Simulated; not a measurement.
# Hg3Ge2S8K2Se, r2SCAN: a self-consistent calculation at fixed positions

Program: an electronic-structure code (development build), plane waves with its own PAW datasets. The cell is a crystal's, with a point defect. It was generated, and needn't be a real material.

## Input

Lengths are in Å, energies in eV and positions fractional. Keys for the starting density, mixing and convergence are left out.

```yaml
crystal:
  lattice:
    - [5.065071, 4.20378, -0.017708]
    - [5.014665, -4.145934, 0.059756]
    - [0.778525, 0.093954, -9.940115]
  atoms:
    - { symbol: Hg, position: [0.631935, 0.353694, 0.495116] }
    - { symbol: Hg, position: [0.17217, 0.857558, 0.499587] }
    - { symbol: Hg, position: [0.487976, 0.505704, 0.002596] }
    - { symbol: Ge, position: [0.101684, 0.441087, 0.265355] }
    - { symbol: Ge, position: [0.556442, 0.903524, 0.735788] }
    - { symbol: S, position: [0.211985, 0.280957, 0.478034] }
    - { symbol: S, position: [0.711798, 0.776657, 0.549622] }
    - { symbol: S, position: [0.239716, 0.273524, 0.089827] }
    - { symbol: S, position: [0.707862, 0.762828, 0.913396] }
    - { symbol: S, position: [0.76315, 0.388954, 0.267517] }
    - { symbol: S, position: [0.615729, 0.263431, 0.746897] }
    - { symbol: S, position: [0.181829, 0.76134, 0.251542] }
    - { symbol: S, position: [0.233241, 0.856199, 0.755293] }
    - { symbol: K, position: [0.642269, 0.929745, 0.222536] }
    - { symbol: K, position: [0.071355, 0.349898, 0.778801] }
    - { symbol: Se, position: [0.398492, 0.558655, 0.312884] }
kpoints:
  mp_grid: { grid: [3, 3, 2], shift: [0.5, 0.5, 0.5] }
magnetization:
  spin_polarized: false
scf:
  occupations: { method: gaussian, width: 0.0463 }
  lower_state_search: "off"
hamiltonian:
  pseudopotentials: { kind: paw }
  xc: r2scan
basis:
  ecutwfc: 500
```

## Result

- Free energy: -65900.7435 eV per cell, -4118.7965 eV per atom (its zero depends on the PAW datasets)
- Energy extrapolated to zero smearing: -65900.7435 eV per cell
- Valence electrons: 170
- k-points at the start of the run: 9
- Spin: not polarised

Electrons near each atom are the smooth valence density's integral over a sphere (radii in Å: Hg 1.40, Ge 1.40, S 1.32, K 1.40, Se 1.40). The spheres may overlap, only waves up to 11 Å⁻¹ are summed, and the values aren't ionic charges.

| Atom | Electrons |
|---|---|
| Hg 1 | 18.61 |
| Hg 2 | 18.48 |
| Hg 3 | 18.51 |
| Ge 4 | 13.44 |
| Ge 5 | 13.32 |
| S 6 | 5.23 |
| S 7 | 5.32 |
| S 8 | 5.36 |
| S 9 | 5.35 |
| S 10 | 5.44 |
| S 11 | 5.23 |
| S 12 | 5.98 |
| S 13 | 5.31 |
| K 14 | 7.81 |
| K 15 | 7.82 |
| Se 16 | 16.01 |

Long-wave Fourier components of the smooth valence density, as its integral over the cell times exp(-iG·r), in electrons:

| h k l | d, Å | Re | Im |
|---|---|---|---|
| 0 0 1 | 9.942 | -26.5 | -14.1 |
| 1 0 0 | 6.455 | -34.4 | -14.4 |
| 0 1 0 | 6.390 | -31.1 | 5.99 |
| 1 0 1 | 5.573 | -24.7 | -1.30 |
| 0 1 1 | 5.457 | -14.0 | 28.9 |
| 0 1 -1 | 5.297 | -8.70 | -30.7 |
| 1 0 -1 | 5.268 | 5.56 | 10.1 |
| 1 1 0 | 5.026 | 23.2 | 0.15 |
| 0 0 2 | 4.971 | -1.98 | 10.2 |
| 1 1 1 | 4.625 | -6.57 | -11.8 |
| 1 1 -1 | 4.358 | -32.3 | 13.6 |
| 1 -1 0 | 4.174 | 2.00 | 9.25 |
| 1 0 2 | 4.061 | -5.41 | 2.52 |
| 0 1 2 | 3.987 | -8.11 | -19.0 |

This state isn't known to be the ground state.
